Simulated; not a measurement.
# Bi4Cr4Se4, r2SCAN: a self-consistent calculation at fixed positions

Program: an electronic-structure code (development build), plane waves with its own PAW datasets. The cell is a known structure type with other elements put in, then strained and with its atoms displaced. It was generated, and needn't be a real material.

## Input

Lengths are in Å, energies in eV and positions fractional. Keys for the starting density, mixing and convergence are left out.

```yaml
crystal:
  lattice:
    - [7.725855, -0.038243, 0.087303]
    - [-0.018559, 3.76821, -0.02017]
    - [0.106149, -0.050535, 9.349684]
  atoms:
    - { symbol: Bi, position: [0.882455, 0.23555, 0.376458] }
    - { symbol: Bi, position: [0.626873, 0.787137, 0.862417] }
    - { symbol: Bi, position: [0.367974, 0.251682, 0.120236] }
    - { symbol: Bi, position: [0.126108, 0.720361, 0.651226] }
    - { symbol: Cr, position: [0.01789, 0.773751, 0.164735] }
    - { symbol: Cr, position: [0.496135, 0.236158, 0.661632] }
    - { symbol: Cr, position: [0.507232, 0.767169, 0.337365] }
    - { symbol: Cr, position: [0.995194, 0.207595, 0.811184] }
    - { symbol: Se, position: [0.15344, 0.280156, 0.46205] }
    - { symbol: Se, position: [0.321302, 0.746381, 0.937593] }
    - { symbol: Se, position: [0.66226, 0.291674, 0.058876] }
    - { symbol: Se, position: [0.820363, 0.724651, 0.559208] }
kpoints:
  mp_grid: { grid: [3, 5, 2], shift: [0.0, 0.5, 0.5] }
magnetization:
  spin_polarized: false
scf:
  occupations: { method: fermi_dirac }
  lower_state_search: "off"
hamiltonian:
  pseudopotentials: { kind: paw }
  xc: r2scan
basis:
  ecutwfc: 500
```

## Result

- Free energy: -85061.3794 eV per cell, -7088.4483 eV per atom (its zero depends on the PAW datasets)
- Energy extrapolated to zero smearing: -85060.9840 eV per cell
- Valence electrons: 180
- k-points at the start of the run: 15
- Spin: not polarised

Electrons near each atom are the smooth valence density's integral over a sphere (radii in Å: Bi 1.40, Cr 1.40, Se 1.40). The spheres may overlap, only waves up to 11 Å⁻¹ are summed, and the values aren't ionic charges.

| Atom | Electrons |
|---|---|
| Bi 1 | 13.24 |
| Bi 2 | 13.08 |
| Bi 3 | 13.16 |
| Bi 4 | 13.21 |
| Cr 5 | 12.77 |
| Cr 6 | 12.79 |
| Cr 7 | 12.71 |
| Cr 8 | 13.00 |
| Se 9 | 15.54 |
| Se 10 | 15.37 |
| Se 11 | 15.37 |
| Se 12 | 15.32 |

Long-wave Fourier components of the smooth valence density, as its integral over the cell times exp(-iG·r), in electrons:

| h k l | d, Å | Re | Im |
|---|---|---|---|
| 0 0 1 | 9.348 | -1.75 | 5.72 |
| 1 0 0 | 7.724 | 1.46 | -1.11 |
| 1 0 1 | 6.021 | -24.7 | -2.22 |
| 1 0 -1 | 5.889 | -26.6 | -4.96 |
| 0 0 2 | 4.674 | 12.1 | -4.20 |
| 1 0 2 | 4.039 | -5.63 | -0.80 |
| 1 0 -2 | 3.959 | -0.79 | 1.20 |
| 2 0 0 | 3.862 | 16.7 | -5.78 |
| 0 1 0 | 3.768 | -0.06 | 0.29 |
| 2 0 1 | 3.598 | 6.46 | -2.30 |
| 2 0 -1 | 3.541 | -14.1 | 1.76 |
| 0 1 -1 | 3.508 | 10.6 | 1.04 |
| 0 1 1 | 3.482 | -4.08 | 4.18 |
| 1 -1 0 | 3.400 | -0.53 | 2.00 |

This state isn't known to be the ground state.
